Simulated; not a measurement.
# N2CH6, r2SCAN50: a self-consistent calculation at fixed positions

Program: an electronic-structure code (development build), plane waves with its own PAW datasets. The system is an isolated atom, molecule or cluster in a periodic box.

## Input

Lengths are in Å, energies in eV and positions fractional. Keys for the starting density, mixing and convergence are left out.

```yaml
crystal:
  lattice:
    - [10.774538, 0.0, 0.0]
    - [0.0, 10.757521, 0.0]
    - [0.0, 0.0, 9.837548]
  atoms:
    - { symbol: "N", position: [0.590153461, 0.565251201, 0.531200177], spin: 0.3333 }
    - { symbol: "N", position: [0.508012682, 0.52390553, 0.433222965], spin: 0.3333 }
    - { symbol: C, position: [0.412990305, 0.452332257, 0.502082645], spin: 0.3333 }
    - { symbol: H, position: [0.655140837, 0.609141144, 0.490202385], spin: 0.0 }
    - { symbol: H, position: [0.545930697, 0.628833192, 0.596155697], spin: 0.0 }
    - { symbol: H, position: [0.46101861, 0.607951209, 0.403844303], spin: 0.0 }
    - { symbol: H, position: [0.362259217, 0.508540888, 0.581526975], spin: 0.0 }
    - { symbol: H, position: [0.344859163, 0.419376078, 0.431709214], spin: 0.0 }
    - { symbol: H, position: [0.454494242, 0.371166808, 0.54004494], spin: 0.0 }
kpoints:
  mp_grid: { grid: [1, 1, 1], shift: [0, 0, 0] }
magnetization:
  spin_polarized: true
scf:
  occupations: { method: gaussian, width: 0.0555 }
hamiltonian:
  pseudopotentials: { kind: paw }
  xc: r2scan50
basis:
  ecutwfc: 500
total_charge: 1
```

## Result

- Free energy: -1108.5056 eV per cell, -123.1673 eV per atom (its zero depends on the PAW datasets)
- Valence electrons: 19
- k-points at the start of the run: 1
- Spin: collinear
- Total spin moment of the cell: about 1.0 μB

Electrons near each atom are the smooth valence density's integral over a sphere (radii in Å: N 1.02, C 1.06, H 0.66). The spheres may overlap, only waves up to 11 Å⁻¹ are summed, and the values aren't ionic charges. The spin moments are the program's own, from other spheres that don't overlap.

| Atom | Electrons | Spin moment, μB |
|---|---|---|
| N 1 | 5.60 | 0.06 |
| N 2 | 5.39 | 0.21 |
| C 3 | 4.78 | -0.01 |
| H 4 | 1.13 | 0.00 |
| H 5 | 0.87 | 0.04 |
| H 6 | 0.82 | 0.04 |
| H 7 | 0.81 | 0.03 |
| H 8 | 0.90 | 0.00 |
| H 9 | 0.92 | 0.01 |

Long-wave Fourier components of the smooth valence density, as its integral over the cell times exp(-iG·r), in electrons:

| h k l | d, Å | Re | Im |
|---|---|---|---|
| 1 0 0 | 10.774 | -15.9 | -0.04 |
| 0 1 0 | 10.758 | -16.8 | 1.96 |
| 0 0 1 | 9.838 | -17.3 | -0.65 |
| 1 1 0 | 7.613 | 11.6 | -1.58 |
| 1 -1 0 | 7.613 | 16.7 | 1.90 |
| 1 0 1 | 7.265 | 13.9 | 0.74 |
| 1 0 -1 | 7.265 | 15.0 | -0.81 |
| 0 1 1 | 7.260 | 15.2 | -0.98 |
| 0 1 -1 | 7.260 | 15.4 | -2.43 |
| 1 1 1 | 6.021 | -10.1 | 0.36 |
| 1 1 -1 | 6.021 | -10.9 | 2.44 |
| 1 -1 1 | 6.021 | -14.8 | -2.23 |
| 1 -1 -1 | 6.021 | -15.6 | -0.93 |
| 2 0 0 | 5.387 | 8.92 | -0.26 |

This state isn't known to be the ground state.
